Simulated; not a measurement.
# WC, a composed functional: a self-consistent calculation at fixed positions

Program: an electronic-structure code (development build), plane waves with its own PAW datasets. The cell matches entry 2102250 of the Crystallography Open Database, at 1.002 times its volume per atom.

## Input

Lengths are in Å, energies in eV and positions fractional. Keys for the starting density, mixing and convergence are left out.

```yaml
crystal:
  lattice:
    - [2.89959563, 0.0, 0.0]
    - [-1.44979781, 2.51112506, 0.0]
    - [0.0, 0.0, 2.83235399]
  atoms:
    - { symbol: W, position: [0.0, 0.0, 0.0] }
    - { symbol: C, position: [0.66667, 0.33333, 0.5] }
kpoints:
  mp_grid: { grid: [7, 7, 6], shift: [0.0, 0.0, 0.0] }
magnetization:
  spin_polarized: false
scf:
  occupations: { method: fermi_dirac }
  lower_state_search: "off"
hamiltonian:
  pseudopotentials: { kind: paw }
  xc: { exchange: { rpbe: 0.62, slater: 0.38 }, correlation: pbesol }
basis:
  ecutwfc: 420
```

## Result

- Free energy: -10525.7383 eV per cell, -5262.8692 eV per atom (its zero depends on the PAW datasets)
- Energy extrapolated to zero smearing: -10525.7316 eV per cell
- Valence electrons: 18
- k-points at the start of the run: 32
- Spin: not polarised

Electrons near each atom are the smooth valence density's integral over a sphere (radii in Å: W 1.40, C 1.06). The spheres may overlap, only waves up to 11 Å⁻¹ are summed, and the values aren't ionic charges.

| Atom | Electrons |
|---|---|
| W 1 | 13.02 |
| C 2 | 4.09 |

Long-wave Fourier components of the smooth valence density, as its integral over the cell times exp(-iG·r), in electrons:

| h k l | d, Å | Re | Im |
|---|---|---|---|
| 0 0 1 | 2.832 | 4.62 | 0.00 |
| 0 1 0 | 2.511 | 4.84 | -1.61 |
| 1 0 0 | 2.511 | 4.84 | 1.61 |
| 1 -1 0 | 2.511 | 4.84 | -1.61 |
| 0 1 1 | 1.879 | 3.89 | 0.91 |
| 0 1 -1 | 1.879 | 3.89 | 0.91 |
| 1 0 1 | 1.879 | 3.89 | -0.91 |
| 1 0 -1 | 1.879 | 3.89 | -0.91 |
| 1 -1 1 | 1.879 | 3.89 | 0.91 |
| 1 -1 -1 | 1.879 | 3.89 | 0.91 |
| 1 1 0 | 1.450 | 2.03 | 0.00 |
| 1 -2 0 | 1.450 | 2.03 | 0.00 |
| 2 -1 0 | 1.450 | 2.03 | 0.00 |
| 0 0 2 | 1.416 | 1.84 | 0.00 |

This state isn't known to be the ground state.
